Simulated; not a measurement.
# Ni2F4, a composed functional: a self-consistent calculation at fixed positions

Program: an electronic-structure code (development build), plane waves with its own PAW datasets. The cell matches entry 2100985 of the Crystallography Open Database, at 1.015 times its volume per atom.

## Input

Lengths are in Å, energies in eV and positions fractional. Keys for the starting density, mixing and convergence are left out.

```yaml
crystal:
  lattice:
    - [4.67307587, 0.0, 0.0]
    - [0.0, 4.67307587, 0.0]
    - [0.0, 0.0, 3.09910247]
  atoms:
    - { symbol: Ni, position: [0.0, 0.0, 0.0], spin: 2.0 }
    - { symbol: Ni, position: [0.5, 0.5, 0.5], spin: -2.0 }
    - { symbol: F, position: [0.30356, 0.30356, 0.0] }
    - { symbol: F, position: [0.19644, 0.80356, 0.5] }
    - { symbol: F, position: [0.69644, 0.69644, 0.0] }
    - { symbol: F, position: [0.80356, 0.19644, 0.5] }
kpoints:
  mp_grid: { grid: [4, 4, 6], shift: [0, 0, 0] }
magnetization:
  spin_polarized: true
scf:
  occupations: { method: fermi_dirac }
hamiltonian:
  pseudopotentials: { kind: paw }
  xc:
    exchange: pbe
    correlation: pbe
    exx: { coeff: 0.138, omega: 0.204 }
basis:
  ecutwfc: 420
```

## Result

- Free energy: -14911.4459 eV per cell, -2485.2410 eV per atom (its zero depends on the PAW datasets)
- Energy extrapolated to zero smearing: -14911.4459 eV per cell
- Valence electrons: 64
- k-points at the start of the run: 28
- Spin: collinear
- Total spin moment of the cell: about 0.0 μB

Electrons near each atom are the smooth valence density's integral over a sphere (radii in Å: Ni 1.38, F 0.96). The spheres may overlap, only waves up to 11 Å⁻¹ are summed, and the values aren't ionic charges. The spin moments are the program's own, from other spheres that don't overlap.

| Atom | Electrons | Spin moment, μB |
|---|---|---|
| Ni 1 | 17.49 | 1.71 |
| Ni 2 | 17.49 | -1.71 |
| F 3 | 6.75 | -0.04 |
| F 4 | 6.75 | 0.04 |
| F 5 | 6.75 | -0.04 |
| F 6 | 6.75 | 0.04 |

Long-wave Fourier components of the smooth valence density, as its integral over the cell times exp(-iG·r), in electrons:

| h k l | d, Å | Re | Im |
|---|---|---|---|
| 1 1 0 | 3.304 | 30.3 | 0.00 |
| 1 -1 0 | 3.304 | 30.3 | 0.00 |
| 0 1 1 | 2.583 | 18.3 | 0.00 |
| 0 1 -1 | 2.583 | 18.3 | 0.00 |
| 1 0 1 | 2.583 | 18.3 | 0.00 |
| 1 0 -1 | 2.583 | 18.3 | 0.00 |
| 0 2 0 | 2.337 | 9.04 | 0.00 |
| 2 0 0 | 2.337 | 9.04 | 0.00 |
| 1 1 1 | 2.260 | -16.1 | 0.00 |
| 1 1 -1 | 2.260 | -16.1 | 0.00 |
| 1 -1 1 | 2.260 | 16.1 | 0.00 |
| 1 -1 -1 | 2.260 | 16.1 | 0.00 |
| 1 2 0 | 2.090 | 9.86 | 0.00 |
| 1 -2 0 | 2.090 | -9.86 | 0.00 |

This state isn't known to be the ground state.
